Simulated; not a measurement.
# O2F4Sn4, r2SCAN: a self-consistent calculation at fixed positions

Program: an electronic-structure code (development build), plane waves with its own PAW datasets. The cell is disordered. It was generated, and needn't be a real material.

## Input

Lengths are in Å, energies in eV and positions fractional. Keys for the starting density, mixing and convergence are left out.

```yaml
crystal:
  lattice:
    - [6.292636, 1.305797, -0.838265]
    - [1.230334, 5.269151, 0.8536]
    - [0.905856, -0.250613, 6.265125]
  atoms:
    - { symbol: O, position: [0.513093, 0.869481, 0.56943] }
    - { symbol: O, position: [0.820972, 0.872294, 0.698802] }
    - { symbol: F, position: [0.637644, 0.211011, 0.455168] }
    - { symbol: F, position: [0.362339, 0.821359, 0.991083] }
    - { symbol: F, position: [0.677392, 0.412631, 0.159908] }
    - { symbol: F, position: [0.067896, 0.573964, 0.546284] }
    - { symbol: Sn, position: [0.094765, 0.069253, 0.373093] }
    - { symbol: Sn, position: [0.948964, 0.686449, 0.125009] }
    - { symbol: Sn, position: [0.422835, 0.359378, 0.837626] }
    - { symbol: Sn, position: [0.962971, 0.234599, 0.843733] }
kpoints:
  mp_grid: { grid: [3, 4, 3], shift: [0.0, 0.0, 0.0] }
magnetization:
  spin_polarized: false
scf:
  occupations: { method: fermi_dirac }
  lower_state_search: "off"
hamiltonian:
  pseudopotentials: { kind: paw }
  xc: r2scan
basis:
  ecutwfc: 500
```

## Result

- Free energy: -28517.1299 eV per cell, -2851.7130 eV per atom (its zero depends on the PAW datasets)
- Energy extrapolated to zero smearing: -28517.0305 eV per cell
- Valence electrons: 96
- k-points at the start of the run: 19
- Spin: not polarised

Electrons near each atom are the smooth valence density's integral over a sphere (radii in Å: O 0.95, F 0.96, Sn 1.40). The spheres may overlap, only waves up to 11 Å⁻¹ are summed, and the values aren't ionic charges.

| Atom | Electrons |
|---|---|
| O 1 | 5.23 |
| O 2 | 5.26 |
| F 3 | 6.56 |
| F 4 | 6.61 |
| F 5 | 6.60 |
| F 6 | 6.63 |
| Sn 7 | 11.82 |
| Sn 8 | 11.89 |
| Sn 9 | 11.73 |
| Sn 10 | 11.90 |

Long-wave Fourier components of the smooth valence density, as the integral over the cell of the density times exp(-iG·r), in electrons:

| h k l | d, Å | Re | Im |
|---|---|---|---|
| 0 0 1 | 6.254 | 3.35 | 5.57 |
| 1 0 0 | 5.952 | 13.0 | 3.19 |
| 0 1 0 | 4.975 | 0.36 | -6.85 |
| 1 1 0 | 4.885 | 6.00 | 1.36 |
| 1 0 -1 | 4.448 | -3.91 | 6.97 |
| 0 1 1 | 4.237 | -4.77 | 1.53 |
| 1 0 1 | 4.187 | 1.52 | -8.04 |
| 1 1 1 | 4.067 | -2.52 | -8.76 |
| 1 1 -1 | 3.664 | 10.7 | -0.06 |
| 0 1 -1 | 3.622 | -18.2 | 2.78 |
| 1 -1 0 | 3.239 | -0.84 | -6.52 |
| 2 1 0 | 3.164 | -13.7 | -3.56 |
| 0 0 2 | 3.127 | 4.84 | 4.50 |
| 1 -1 -1 | 3.051 | 21.6 | -7.35 |

This state isn't known to be the ground state.
